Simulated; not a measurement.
# Ti2O4, HSE06: a self-consistent calculation at fixed positions

Program: an electronic-structure code (development build), plane waves with its own PAW datasets. The cell is a known structure type with other elements put in, at an estimated volume. It was generated, and needn't be a real material.

## Input

Lengths are in Å, energies in eV and positions fractional. Keys for the starting density, mixing and convergence are left out.

```yaml
crystal:
  lattice:
    - [4.250727, 0.0, 0.0]
    - [0.0, 4.250727, 0.0]
    - [0.0, 0.0, 2.858046]
  atoms:
    - { symbol: Ti, position: [0.0, 0.0, 0.0], spin: 1.0 }
    - { symbol: Ti, position: [0.5, 0.5, 0.5], spin: 1.0 }
    - { symbol: O, position: [0.307, 0.307, 0.0] }
    - { symbol: O, position: [0.193, 0.807, 0.5] }
    - { symbol: O, position: [0.693, 0.693, 0.0] }
    - { symbol: O, position: [0.807, 0.193, 0.5] }
kpoints:
  mp_grid: { grid: [3, 3, 4], shift: [0, 0, 0] }
magnetization:
  spin_polarized: true
scf:
  occupations: { method: fermi_dirac }
hamiltonian:
  pseudopotentials: { kind: paw }
  xc: hse06
basis:
  ecutwfc: 420
```

## Result

The hybrid ran on the mesh above. Its free energy and density were then corrected to a 4×4×6 mesh, by adding the change that a PBE run showed between the two meshes.

- Free energy: -7274.0302 eV per cell, -1212.3384 eV per atom (its zero depends on the PAW datasets)
- Valence electrons: 48
- k-points at the start of the run: 9
- Spin: collinear, with every site's spin moment under 0.01 μB

Electrons near each atom are the smooth valence density's integral over a sphere (radii in Å: Ti 1.40, O 0.95). The spheres may overlap, only waves up to 11 Å⁻¹ are summed, and the values aren't ionic charges.

| Atom | Electrons |
|---|---|
| Ti 1 | 13.21 |
| Ti 2 | 13.21 |
| O 3 | 5.99 |
| O 4 | 5.99 |
| O 5 | 5.99 |
| O 6 | 5.99 |

Long-wave Fourier components of the smooth valence density, as its integral over the cell times exp(-iG·r), in electrons:

| h k l | d, Å | Re | Im |
|---|---|---|---|
| 1 1 0 | 3.006 | 16.5 | 0.00 |
| 1 -1 0 | 3.006 | 16.5 | 0.00 |
| 0 1 1 | 2.372 | 6.21 | 0.00 |
| 0 1 -1 | 2.372 | 6.21 | 0.00 |
| 1 0 1 | 2.372 | 6.21 | 0.00 |
| 1 0 -1 | 2.372 | 6.21 | 0.00 |
| 0 2 0 | 2.125 | 0.21 | 0.00 |
| 2 0 0 | 2.125 | 0.21 | 0.00 |
| 1 1 1 | 2.071 | -11.5 | 0.00 |
| 1 1 -1 | 2.071 | -11.5 | 0.00 |
| 1 -1 1 | 2.071 | 11.5 | 0.00 |
| 1 -1 -1 | 2.071 | 11.5 | 0.00 |
| 1 2 0 | 1.901 | 7.10 | 0.00 |
| 1 -2 0 | 1.901 | -7.10 | 0.00 |

This state isn't known to be the ground state. A hybrid can settle in a wrong state on a partly filled d or f shell, so these values are doubtful.
